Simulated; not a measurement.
# O2Cl2Co2, PBEsol +U with spin-orbit coupling: a self-consistent calculation at fixed positions

Program: an electronic-structure code (development build), plane waves with its own PAW datasets. The cell is a known structure type with other elements put in, at an estimated volume. It was generated, and needn't be a real material.

## Input

Lengths are in Å, energies in eV and positions fractional. Keys for the starting density, mixing and convergence are left out.

```yaml
crystal:
  lattice:
    - [3.725876, 0.0, 0.0]
    - [0.0, 3.307626, 0.0]
    - [0.0, 0.0, 7.917241]
  atoms:
    - { symbol: O, position: [0.75, 0.75, 0.9446] }
    - { symbol: O, position: [0.25, 0.25, 0.0554] }
    - { symbol: Cl, position: [0.25, 0.25, 0.66804] }
    - { symbol: Cl, position: [0.75, 0.75, 0.33196] }
    - { symbol: Co, position: [0.25, 0.75, 0.88068], spin: 3, spin_axis: [1.0, 0.0, 0.0] }
    - { symbol: Co, position: [0.75, 0.25, 0.11932], spin: 3, spin_axis: [1.0, 0.0, 0.0] }
kpoints:
  mp_grid: { grid: [5, 5, 3], shift: [0.0, 0.5, 0.0] }
magnetization:
  noncollinear: true
  spin_orbit: true
scf:
  occupations: { method: fermi_dirac }
hamiltonian:
  pseudopotentials: { kind: paw_fr }
  xc: pbesol
  hubbard:
    projectors: all-electron-ortho-atomic
    sites: [{ species: Co, l: d, u_eff: 2.71 }]
basis:
  ecutwfc: 420
```

## Result

- Free energy: -13425.8236 eV per cell, -2237.6373 eV per atom (its zero depends on the PAW datasets)
- Energy extrapolated to zero smearing: -13425.7811 eV per cell
- Valence electrons: 60
- k-points at the start of the run: 18
- Spin: spinor wavefunctions
- Total spin moment of the cell: about (4.0, 0.0, 0.0) μB

Electrons near each atom are the smooth valence density's integral over a sphere (radii in Å: O 0.95, Cl 1.28, Co 1.39). The spheres may overlap, only waves up to 11 Å⁻¹ are summed, and the values aren't ionic charges. The spin moments are the program's own, under a smooth weight round each atom that overlaps its neighbours', so an atom can show some of a neighbour's spin and they needn't add up to the total.

| Atom | Electrons | Spin moment (x, y, z), μB |
|---|---|---|
| O 1 | 5.59 | 0.12, 0.00, 0.00 |
| O 2 | 5.59 | 0.12, 0.00, 0.00 |
| Cl 3 | 6.15 | 0.01, 0.00, 0.00 |
| Cl 4 | 6.15 | 0.01, 0.00, 0.00 |
| Co 5 | 16.77 | 2.02, 0.00, 0.00 |
| Co 6 | 16.77 | 2.02, 0.00, 0.00 |

Eigenvalues of the Hubbard occupation matrices (spin and orbital together):

- Co 5 3d: 0.11 0.23 0.24 0.82 0.91 0.98 0.99 0.99 0.99 0.99
- Co 6 3d: 0.11 0.23 0.24 0.82 0.91 0.98 0.99 0.99 0.99 0.99

Long-wave Fourier components of the smooth valence density, as its integral over the cell times exp(-iG·r), in electrons:

| h k l | d, Å | Re | Im |
|---|---|---|---|
| 0 0 1 | 7.917 | 28.0 | 0.00 |
| 0 0 2 | 3.959 | 4.83 | 0.00 |
| 1 0 1 | 3.371 | 21.5 | 0.00 |
| 1 0 -1 | 3.371 | -21.5 | 0.00 |
| 0 1 1 | 3.052 | -13.7 | 0.00 |
| 0 1 -1 | 3.052 | 13.7 | 0.00 |
| 1 0 2 | 2.713 | 13.3 | 0.00 |
| 1 0 -2 | 2.713 | -13.3 | 0.00 |
| 0 0 3 | 2.639 | -4.87 | 0.00 |
| 0 1 2 | 2.538 | -31.9 | 0.00 |
| 0 1 -2 | 2.538 | 31.9 | 0.00 |
| 1 1 0 | 2.474 | 9.76 | 0.00 |
| 1 -1 0 | 2.474 | -9.76 | 0.00 |
| 1 1 1 | 2.361 | 11.2 | 0.00 |

This state isn't known to be the ground state.
